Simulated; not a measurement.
# HgN4H9, PBE: a self-consistent calculation at fixed positions

Program: an electronic-structure code (development build), plane waves with its own PAW datasets. The system is an isolated atom, molecule or cluster in a periodic box.

## Input

Lengths are in Å, energies in eV and positions fractional. Keys for the starting density, mixing and convergence are left out.

```yaml
crystal:
  lattice:
    - [12.906621, 0.0, 0.0]
    - [0.0, 12.906621, 0.0]
    - [0.0, 0.0, 12.906621]
  atoms:
    - { symbol: Hg, position: [0.5, 0.5, 0.5] }
    - { symbol: "N", position: [0.578684281, 0.578684281, 0.578684281] }
    - { symbol: "N", position: [0.590542209, 0.409457791, 0.409457791] }
    - { symbol: H, position: [0.637068464, 0.362931536, 0.453232565] }
    - { symbol: H, position: [0.546767435, 0.362931536, 0.362931536] }
    - { symbol: H, position: [0.637068464, 0.453232565, 0.362931536] }
    - { symbol: "N", position: [0.409457791, 0.590542209, 0.409457791] }
    - { symbol: H, position: [0.362931536, 0.637068464, 0.453232565] }
    - { symbol: H, position: [0.453232565, 0.637068464, 0.362931536] }
    - { symbol: H, position: [0.362931536, 0.546767435, 0.362931536] }
    - { symbol: "N", position: [0.409457791, 0.409457791, 0.590542209] }
    - { symbol: H, position: [0.423132222, 0.423132222, 0.667168807] }
    - { symbol: H, position: [0.332831193, 0.423132222, 0.576867778] }
    - { symbol: H, position: [0.423132222, 0.332831193, 0.576867778] }
kpoints:
  mp_grid: { grid: [1, 1, 1], shift: [0.0, 0.0, 0.0] }
magnetization:
  spin_polarized: false
scf:
  occupations: { method: gaussian, width: 0.0646 }
  lower_state_search: "off"
hamiltonian:
  pseudopotentials: { kind: paw }
  xc: pbe
total_charge: 1
basis:
  ecutwfc: 420
```

## Result

- Free energy: -15481.5099 eV per cell, -1105.8221 eV per atom (its zero depends on the PAW datasets)
- Energy extrapolated to zero smearing: -15481.4734 eV per cell
- Valence electrons: 48
- k-points at the start of the run: 1
- Spin: not polarised

Electrons near each atom are the smooth valence density's integral over a sphere (radii in Å: Hg 1.40, N 1.02, H 0.66). The spheres may overlap, only waves up to 11 Å⁻¹ are summed, and the values aren't ionic charges.

| Atom | Electrons |
|---|---|
| Hg 1 | 19.75 |
| N 2 | 4.71 |
| N 3 | 5.56 |
| H 4 | 0.94 |
| H 5 | 0.95 |
| H 6 | 0.94 |
| N 7 | 5.56 |
| H 8 | 0.94 |
| H 9 | 0.94 |
| H 10 | 0.95 |
| N 11 | 5.56 |
| H 12 | 0.94 |
| H 13 | 0.95 |
| H 14 | 0.95 |

Long-wave Fourier components of the smooth valence density, as its integral over the cell times exp(-iG·r), in electrons:

| h k l | d, Å | Re | Im |
|---|---|---|---|
| 0 0 1 | 12.907 | -42.0 | -1.66 |
| 0 1 0 | 12.907 | -42.0 | -1.65 |
| 1 0 0 | 12.907 | -42.0 | -1.65 |
| 0 1 1 | 9.126 | 38.1 | 2.42 |
| 0 1 -1 | 9.126 | 36.1 | 0.01 |
| 1 0 1 | 9.126 | 38.1 | 2.42 |
| 1 0 -1 | 9.126 | 36.1 | 0.01 |
| 1 1 0 | 9.126 | 38.1 | 2.43 |
| 1 -1 0 | 9.126 | 36.1 | 0.00 |
| 1 1 1 | 7.452 | -35.4 | -6.65 |
| 1 1 -1 | 7.452 | -32.3 | 3.17 |
| 1 -1 1 | 7.452 | -32.2 | 3.22 |
| 1 -1 -1 | 7.452 | -32.2 | -3.22 |
| 0 0 2 | 6.453 | 27.6 | 2.17 |

This state isn't known to be the ground state.
